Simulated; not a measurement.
# C8Ca4, r2SCAN: a self-consistent calculation at fixed positions

Program: an electronic-structure code (development build), plane waves with its own PAW datasets. The cell is strained, with displaced atoms. It was generated, and needn't be a real material.

## Input

Lengths are in Å, energies in eV and positions fractional. Keys for the starting density, mixing and convergence are left out.

```yaml
crystal:
  lattice:
    - [4.2213315, 5.91098742, 0.01362582]
    - [4.20675165, -5.91532541, -0.0015432]
    - [0.1662662, 0.22798798, -3.91764261]
  atoms:
    - { symbol: C, position: [0.33598967, 0.04130929, 0.81370895] }
    - { symbol: C, position: [0.68941563, 0.95529096, 0.18803508] }
    - { symbol: Ca, position: [0.51337259, 0.24375533, 0.27174601] }
    - { symbol: Ca, position: [0.47997422, 0.75261025, 0.7211492] }
    - { symbol: Ca, position: [0.97130413, 0.75051252, 0.2408073] }
    - { symbol: Ca, position: [0.02496412, 0.24056495, 0.79579483] }
    - { symbol: C, position: [0.18187458, 0.93078944, 0.69566668] }
    - { symbol: C, position: [0.82232464, 0.06786529, 0.29455539] }
    - { symbol: C, position: [0.74898969, 0.42701298, 0.66587058] }
    - { symbol: C, position: [0.25064779, 0.55923709, 0.30750671] }
    - { symbol: C, position: [0.73836567, 0.56833489, 0.81537432] }
    - { symbol: C, position: [0.24344688, 0.42742217, 0.18528523] }
kpoints:
  mp_grid: { grid: [3, 3, 5], shift: [0.5, 0.5, 0.5] }
magnetization:
  spin_polarized: false
scf:
  occupations: { method: gaussian, width: 0.0498 }
  lower_state_search: "off"
hamiltonian:
  pseudopotentials: { kind: paw }
  xc: r2scan
basis:
  ecutwfc: 500
```

## Result

- Free energy: -9297.2680 eV per cell, -774.7723 eV per atom (its zero depends on the PAW datasets)
- Energy extrapolated to zero smearing: -9297.2680 eV per cell
- Valence electrons: 72
- k-points at the start of the run: 23
- Spin: not polarised

Electrons near each atom are the smooth valence density's integral over a sphere (radii in Å: C 1.06, Ca 1.40). The spheres may overlap, only waves up to 11 Å⁻¹ are summed, and the values aren't ionic charges.

| Atom | Electrons |
|---|---|
| C 1 | 4.26 |
| C 2 | 4.56 |
| Ca 3 | 8.43 |
| Ca 4 | 8.40 |
| Ca 5 | 8.39 |
| Ca 6 | 8.44 |
| C 7 | 4.24 |
| C 8 | 4.57 |
| C 9 | 4.40 |
| C 10 | 4.82 |
| C 11 | 4.41 |
| C 12 | 4.85 |

Long-wave Fourier components of the smooth valence density, as its integral over the cell times exp(-iG·r), in electrons:

| h k l | d, Å | Re | Im |
|---|---|---|---|
| 0 1 0 | 6.861 | 1.47 | -0.27 |
| 1 0 0 | 6.851 | -0.43 | 0.06 |
| 1 -1 0 | 5.904 | 0.10 | 0.42 |
| 1 1 0 | 4.210 | -0.26 | 0.19 |
| 0 0 1 | 3.918 | 0.48 | -0.76 |
| 1 -2 0 | 3.568 | -2.00 | 0.05 |
| 2 -1 0 | 3.563 | 8.49 | 1.30 |
| 1 0 1 | 3.503 | 4.63 | -1.26 |
| 0 2 0 | 3.431 | -9.71 | -0.47 |
| 2 0 0 | 3.425 | 6.11 | 0.73 |
| 0 1 1 | 3.403 | -0.38 | -1.09 |
| 0 1 -1 | 3.402 | 1.91 | -1.90 |
| 1 -1 1 | 3.354 | -2.18 | 1.23 |
| 1 0 -1 | 3.308 | -0.31 | 0.53 |

This state isn't known to be the ground state.
